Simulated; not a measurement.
# TbTaBa2O6, r2SCAN +U: a self-consistent calculation at fixed positions

Program: an electronic-structure code (development build), plane waves with its own PAW datasets. The cell is a known structure type with other elements put in, at an estimated volume. It was generated, and needn't be a real material.

## Input

Lengths are in Å, energies in eV and positions fractional. Keys for the starting density, mixing and convergence are left out.

```yaml
crystal:
  lattice:
    - [0.0, 4.34306263, 4.34306263]
    - [4.34306263, 0.0, 4.34306263]
    - [4.34306263, 4.34306263, 0.0]
  atoms:
    - { symbol: Tb, position: [0.0, 0.0, 0.0], spin: 6.0 }
    - { symbol: Ta, position: [0.5, 0.5, 0.5] }
    - { symbol: Ba, position: [0.25, 0.25, 0.25] }
    - { symbol: Ba, position: [0.75, 0.75, 0.75] }
    - { symbol: O, position: [0.729101002, 0.270898998, 0.270898998] }
    - { symbol: O, position: [0.270898998, 0.729101002, 0.729101002] }
    - { symbol: O, position: [0.270898998, 0.729101002, 0.270898998] }
    - { symbol: O, position: [0.729101002, 0.270898998, 0.729101002] }
    - { symbol: O, position: [0.270898998, 0.270898998, 0.729101002] }
    - { symbol: O, position: [0.729101002, 0.729101002, 0.270898998] }
kpoints:
  mp_grid: { grid: [4, 4, 4], shift: [0.0, 0.0, 0.0] }
magnetization:
  spin_polarized: true
scf:
  occupations: { method: gaussian, width: 0.0504 }
hamiltonian:
  pseudopotentials: { kind: paw }
  xc: r2scan
  hubbard:
    sites: [{ species: Tb, l: f, u_eff: 2.57 }]
    projectors: all-electron-ortho-atomic
basis:
  ecutwfc: 500
```

## Result

- Free energy: -35259.9669 eV per cell, -3525.9967 eV per atom (its zero depends on the PAW datasets)
- Energy extrapolated to zero smearing: -35259.9669 eV per cell
- Valence electrons: 88
- k-points at the start of the run: 8
- Spin: collinear
- Total spin moment of the cell: about 6.0 μB

Electrons near each atom are the smooth valence density's integral over a sphere (radii in Å: Tb 1.40, Ta 1.40, Ba 1.40, O 0.95). The spheres may overlap, only waves up to 11 Å⁻¹ are summed, and the values aren't ionic charges. The spin moments are the program's own, from other spheres that don't overlap.

| Atom | Electrons | Spin moment, μB |
|---|---|---|
| Tb 1 | 16.71 | 5.92 |
| Ta 2 | 11.85 | 0.00 |
| Ba 3 | 7.31 | 0.00 |
| Ba 4 | 7.31 | 0.00 |
| O 5 | 5.73 | -0.01 |
| O 6 | 5.73 | -0.01 |
| O 7 | 5.73 | -0.01 |
| O 8 | 5.73 | -0.01 |
| O 9 | 5.73 | -0.01 |
| O 10 | 5.73 | -0.01 |

Eigenvalues of the Hubbard occupation matrices (spin up; spin down):

- Tb 1 4f: 0.99 0.99 0.99 0.99 0.99 0.99 1.00; 0.01 0.01 0.01 0.02 0.02 0.02 1.00

Long-wave Fourier components of the smooth valence density, as its integral over the cell times exp(-iG·r), in electrons:

| h k l | d, Å | Re | Im |
|---|---|---|---|
| 0 0 1 | 5.015 | 1.24 | 0.00 |
| 0 1 0 | 5.015 | 1.24 | 0.00 |
| 1 0 0 | 5.015 | 1.24 | 0.00 |
| 1 1 1 | 5.015 | 1.24 | 0.00 |
| 0 1 1 | 4.343 | 23.0 | 0.00 |
| 1 0 1 | 4.343 | 23.0 | 0.00 |
| 1 1 0 | 4.343 | 23.0 | 0.00 |
| 1 2 1 | 3.071 | 16.7 | 0.00 |
| 2 1 1 | 3.071 | 16.7 | 0.00 |
| 0 1 -1 | 3.071 | 16.7 | 0.00 |
| 1 0 -1 | 3.071 | 16.7 | 0.00 |
| 1 1 2 | 3.071 | 16.7 | 0.00 |
| 1 -1 0 | 3.071 | 16.7 | 0.00 |
| 1 1 -1 | 2.619 | 5.90 | 0.00 |

This state isn't known to be the ground state. An open f shell has many self-consistent states, and a run often ends in a higher one.
